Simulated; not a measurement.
# Bi4Mg4Ba2, PBE: a self-consistent calculation at fixed positions

Program: an electronic-structure code (development build), plane waves with its own PAW datasets. The cell is disordered. It was generated, and needn't be a real material.

## Input

Lengths are in Å, energies in eV and positions fractional. Keys for the starting density, mixing and convergence are left out.

```yaml
crystal:
  lattice:
    - [6.22522, 0.344404, 1.7924]
    - [0.301959, 7.92561, -0.805083]
    - [-0.940023, 0.788141, 7.187439]
  atoms:
    - { symbol: Bi, position: [0.763557, 0.10373, 0.074536] }
    - { symbol: Bi, position: [0.382712, 0.991085, 0.595766] }
    - { symbol: Bi, position: [0.796273, 0.844887, 0.740153] }
    - { symbol: Bi, position: [0.195039, 0.341283, 0.456014] }
    - { symbol: Mg, position: [0.841583, 0.455172, 0.786488] }
    - { symbol: Mg, position: [0.038571, 0.932636, 0.348685] }
    - { symbol: Mg, position: [0.186941, 0.795533, 0.949827] }
    - { symbol: Mg, position: [0.679312, 0.280718, 0.464835] }
    - { symbol: Ba, position: [0.318707, 0.350777, 0.953038] }
    - { symbol: Ba, position: [0.651376, 0.670888, 0.217887] }
kpoints:
  mp_grid: { grid: [3, 3, 3], shift: [0.0, 0.0, 0.0] }
magnetization:
  spin_polarized: false
scf:
  occupations: { method: fermi_dirac }
  lower_state_search: "off"
hamiltonian:
  pseudopotentials: { kind: paw }
  xc: pbe
basis:
  ecutwfc: 420
```

## Result

- Free energy: -69182.0634 eV per cell, -6918.2063 eV per atom (its zero depends on the PAW datasets)
- Energy extrapolated to zero smearing: -69181.9619 eV per cell
- Valence electrons: 120
- k-points at the start of the run: 14
- Spin: not polarised

Electrons near each atom are the smooth valence density's integral over a sphere (radii in Å: Bi 1.40, Mg 1.40, Ba 1.40). The spheres may overlap, only waves up to 11 Å⁻¹ are summed, and the values aren't ionic charges.

| Atom | Electrons |
|---|---|
| Bi 1 | 12.84 |
| Bi 2 | 12.85 |
| Bi 3 | 12.82 |
| Bi 4 | 12.83 |
| Mg 5 | 8.81 |
| Mg 6 | 8.76 |
| Mg 7 | 8.78 |
| Mg 8 | 8.79 |
| Ba 9 | 7.35 |
| Ba 10 | 7.34 |

Long-wave Fourier components of the smooth valence density, as the integral over the cell of the density times exp(-iG·r), in electrons:

| h k l | d, Å | Re | Im |
|---|---|---|---|
| 0 1 0 | 7.957 | 16.1 | -6.02 |
| 0 0 1 | 7.204 | -6.92 | 7.97 |
| 1 0 0 | 6.397 | 5.36 | 8.80 |
| 0 1 -1 | 5.358 | 5.76 | 12.1 |
| 0 1 1 | 5.323 | -10.6 | 11.1 |
| 1 0 1 | 5.199 | 1.54 | 9.72 |
| 1 1 0 | 5.143 | -2.61 | 8.43 |
| 1 -1 0 | 4.843 | 1.93 | -4.00 |
| 1 0 -1 | 4.454 | 6.09 | 10.0 |
| 1 1 1 | 4.445 | 18.1 | -7.31 |
| 1 -1 1 | 4.265 | 5.40 | -1.17 |
| 0 2 0 | 3.978 | -1.59 | 28.0 |
| 1 1 -1 | 3.966 | 10.7 | 26.7 |
| 1 -1 -1 | 3.811 | -12.1 | 15.9 |

This state isn't known to be the ground state.
